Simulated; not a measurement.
# Cu4C4O12, PBE +U: a self-consistent calculation at fixed positions

Program: an electronic-structure code (development build), plane waves with its own PAW datasets. The cell is a known structure type with other elements put in, at an estimated volume. It was generated, and needn't be a real material.

## Input

Lengths are in Å, energies in eV and positions fractional. Keys for the starting density, mixing and convergence are left out.

```yaml
crystal:
  lattice:
    - [2.19847221, 1.26928708, 4.55060943]
    - [-2.19847221, 3.80786025, 0.0]
    - [2.19847221, 6.34643342, -4.55060943]
  atoms:
    - { symbol: Cu, position: [0.0, 0.0, 0.0], spin: 1.0 }
    - { symbol: Cu, position: [0.5, 0.0, 0.5], spin: 1.0 }
    - { symbol: Cu, position: [0.0, 0.5, 0.5], spin: -1.0 }
    - { symbol: Cu, position: [0.5, 0.5, 0.0], spin: -1.0 }
    - { symbol: C, position: [0.0, 0.25, 0.25] }
    - { symbol: C, position: [0.5, 0.25, 0.75] }
    - { symbol: C, position: [0.0, 0.75, 0.75] }
    - { symbol: C, position: [0.5, 0.75, 0.25] }
    - { symbol: O, position: [0.151005, 0.25, 0.401005] }
    - { symbol: O, position: [0.651005, 0.25, 0.901005] }
    - { symbol: O, position: [0.348995, 0.55201, 0.598995] }
    - { symbol: O, position: [0.848995, 0.55201, 0.098995] }
    - { symbol: O, position: [0.0, 0.94799, 0.25] }
    - { symbol: O, position: [0.5, 0.94799, 0.75] }
    - { symbol: O, position: [0.348995, 0.75, 0.098995] }
    - { symbol: O, position: [0.848995, 0.75, 0.598995] }
    - { symbol: O, position: [0.151005, 0.44799, 0.901005] }
    - { symbol: O, position: [0.651005, 0.44799, 0.401005] }
    - { symbol: O, position: [0.0, 0.05201, 0.75] }
    - { symbol: O, position: [0.5, 0.05201, 0.25] }
kpoints:
  mp_grid: { grid: [4, 5, 3], shift: [0.5, 0.0, 0.0] }
magnetization:
  spin_polarized: true
scf:
  occupations: { method: gaussian, width: 0.1962 }
hamiltonian:
  pseudopotentials: { kind: paw }
  xc: pbe
  hubbard: { projectors: atomic, sites: [{ species: Cu, l: d, u_eff: 2.25 }] }
basis:
  ecutwfc: 420
```

## Result

- Free energy: -34295.9364 eV per cell, -1714.7968 eV per atom (its zero depends on the PAW datasets)
- Energy extrapolated to zero smearing: -34295.8876 eV per cell
- Valence electrons: 164
- k-points at the start of the run: 30
- Spin: collinear
- Total spin moment of the cell: about -4.0 μB

Electrons near each atom are the smooth valence density's integral over a sphere (radii in Å: Cu 1.40, C 1.06, O 0.95). The spheres may overlap, only waves up to 11 Å⁻¹ are summed, and the values aren't ionic charges. The spin moments are the program's own, from other spheres that don't overlap.

| Atom | Electrons | Spin moment, μB |
|---|---|---|
| Cu 1 | 19.89 | -0.61 |
| Cu 2 | 19.89 | -0.61 |
| Cu 3 | 19.89 | -0.61 |
| Cu 4 | 19.89 | -0.61 |
| C 5 | 5.52 | 0.00 |
| C 6 | 5.52 | 0.00 |
| C 7 | 5.52 | 0.00 |
| C 8 | 5.52 | 0.00 |
| O 9 | 5.98 | -0.09 |
| O 10 | 5.98 | -0.09 |
| O 11 | 5.98 | -0.09 |
| O 12 | 5.98 | -0.09 |
| O 13 | 5.98 | -0.09 |
| O 14 | 5.98 | -0.09 |
| O 15 | 5.98 | -0.09 |
| O 16 | 5.98 | -0.09 |
| O 17 | 5.98 | -0.09 |
| O 18 | 5.98 | -0.09 |
| O 19 | 5.98 | -0.09 |
| O 20 | 5.98 | -0.09 |

Long-wave Fourier components of the smooth valence density, as the integral over the cell of the density times exp(-iG·r), in electrons:

| h k l | d, Å | Re | Im |
|---|---|---|---|
| 0 0 2 | 3.325 | 44.7 | 0.00 |
| 1 -1 -1 | 3.325 | 44.7 | 0.00 |
| 1 1 1 | 3.325 | 44.7 | 0.00 |
| 2 0 0 | 2.542 | 65.4 | 0.00 |
| 1 1 -1 | 2.542 | 65.4 | 0.00 |
| 1 -1 -3 | 2.542 | 65.4 | 0.00 |
| 2 0 -2 | 2.275 | 1.94 | 0.00 |
| 1 -1 1 | 2.199 | 34.5 | 0.00 |
| 0 2 2 | 2.199 | 34.5 | 0.00 |
| 1 1 3 | 2.199 | 34.5 | 0.00 |
| 0 1 -2 | 1.980 | -30.0 | 0.00 |
| 2 -1 0 | 1.980 | 30.0 | 0.00 |
| 1 2 1 | 1.980 | 30.0 | 0.00 |
| 2 1 2 | 1.980 | -30.0 | 0.00 |

This state isn't known to be the ground state.
